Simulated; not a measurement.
# Mo2K4O8, PBE: a self-consistent calculation at fixed positions

Program: an electronic-structure code (development build), plane waves with its own PAW datasets. The cell is strained, with displaced atoms. It was generated, and needn't be a real material.

## Input

Lengths are in Å, energies in eV and positions fractional. Keys for the starting density, mixing and convergence are left out.

```yaml
crystal:
  lattice:
    - [0.037528, 5.954468, 0.15355]
    - [5.97061, -2.939132, -0.019888]
    - [3.113202, -0.151251, -6.690663]
  atoms:
    - { symbol: Mo, position: [0.176505, 0.355585, 0.771907] }
    - { symbol: Mo, position: [0.821309, 0.641133, 0.230439] }
    - { symbol: K, position: [0.846355, 0.688032, 0.747809] }
    - { symbol: K, position: [0.157431, 0.311674, 0.253549] }
    - { symbol: K, position: [0.509577, 0.019696, 0.764775] }
    - { symbol: K, position: [0.492585, 0.98532, 0.235302] }
    - { symbol: O, position: [0.332464, 0.669767, 0.617422] }
    - { symbol: O, position: [0.666563, 0.336935, 0.381873] }
    - { symbol: O, position: [0.088385, 0.177616, 0.637489] }
    - { symbol: O, position: [0.911014, 0.826971, 0.362559] }
    - { symbol: O, position: [0.376123, 0.282885, 0.924304] }
    - { symbol: O, position: [0.091489, 0.715562, 0.076763] }
    - { symbol: O, position: [0.618977, 0.715352, 0.077358] }
    - { symbol: O, position: [0.909183, 0.286658, 0.924307] }
kpoints:
  mp_grid: { grid: [4, 4, 3], shift: [0.0, 0.0, 0.0] }
magnetization:
  spin_polarized: false
scf:
  occupations: { method: fermi_dirac }
  lower_state_search: "off"
hamiltonian:
  pseudopotentials: { kind: paw }
  xc: pbe
basis:
  ecutwfc: 420
```

## Result

- Free energy: -20612.1028 eV per cell, -1472.2931 eV per atom (its zero depends on the PAW datasets)
- Energy extrapolated to zero smearing: -20612.1028 eV per cell
- Valence electrons: 112
- k-points at the start of the run: 26
- Spin: not polarised

Electrons near each atom are the smooth valence density's integral over a sphere (radii in Å: Mo 1.40, K 1.40, O 0.95). The spheres may overlap, only waves up to 11 Å⁻¹ are summed, and the values aren't ionic charges.

| Atom | Electrons |
|---|---|
| Mo 1 | 14.93 |
| Mo 2 | 14.94 |
| K 3 | 7.88 |
| K 4 | 7.88 |
| K 5 | 7.86 |
| K 6 | 7.86 |
| O 7 | 5.75 |
| O 8 | 5.81 |
| O 9 | 5.78 |
| O 10 | 5.75 |
| O 11 | 5.82 |
| O 12 | 5.74 |
| O 13 | 5.79 |
| O 14 | 5.74 |

Long-wave Fourier components of the smooth valence density, as its integral over the cell times exp(-iG·r), in electrons:

| h k l | d, Å | Re | Im |
|---|---|---|---|
| 0 0 1 | 6.713 | 8.76 | -0.13 |
| 0 1 1 | 5.487 | 12.8 | -0.03 |
| 0 1 0 | 5.452 | -10.3 | -0.28 |
| 1 0 0 | 5.296 | 8.67 | -0.09 |
| 1 -1 0 | 5.151 | 8.21 | -0.17 |
| 1 -1 -1 | 4.662 | 16.6 | 0.42 |
| 1 0 1 | 4.513 | 16.7 | 0.17 |
| 1 0 -1 | 3.875 | -17.6 | -0.49 |
| 1 -1 1 | 3.683 | -17.1 | -0.21 |
| 0 1 2 | 3.600 | 20.0 | -0.03 |
| 0 1 -1 | 3.570 | -17.4 | -0.34 |
| 0 0 2 | 3.357 | -27.7 | 0.24 |
| 1 1 1 | 3.302 | -10.9 | -0.16 |
| 1 -2 -1 | 3.284 | -10.8 | -0.14 |

This state isn't known to be the ground state.
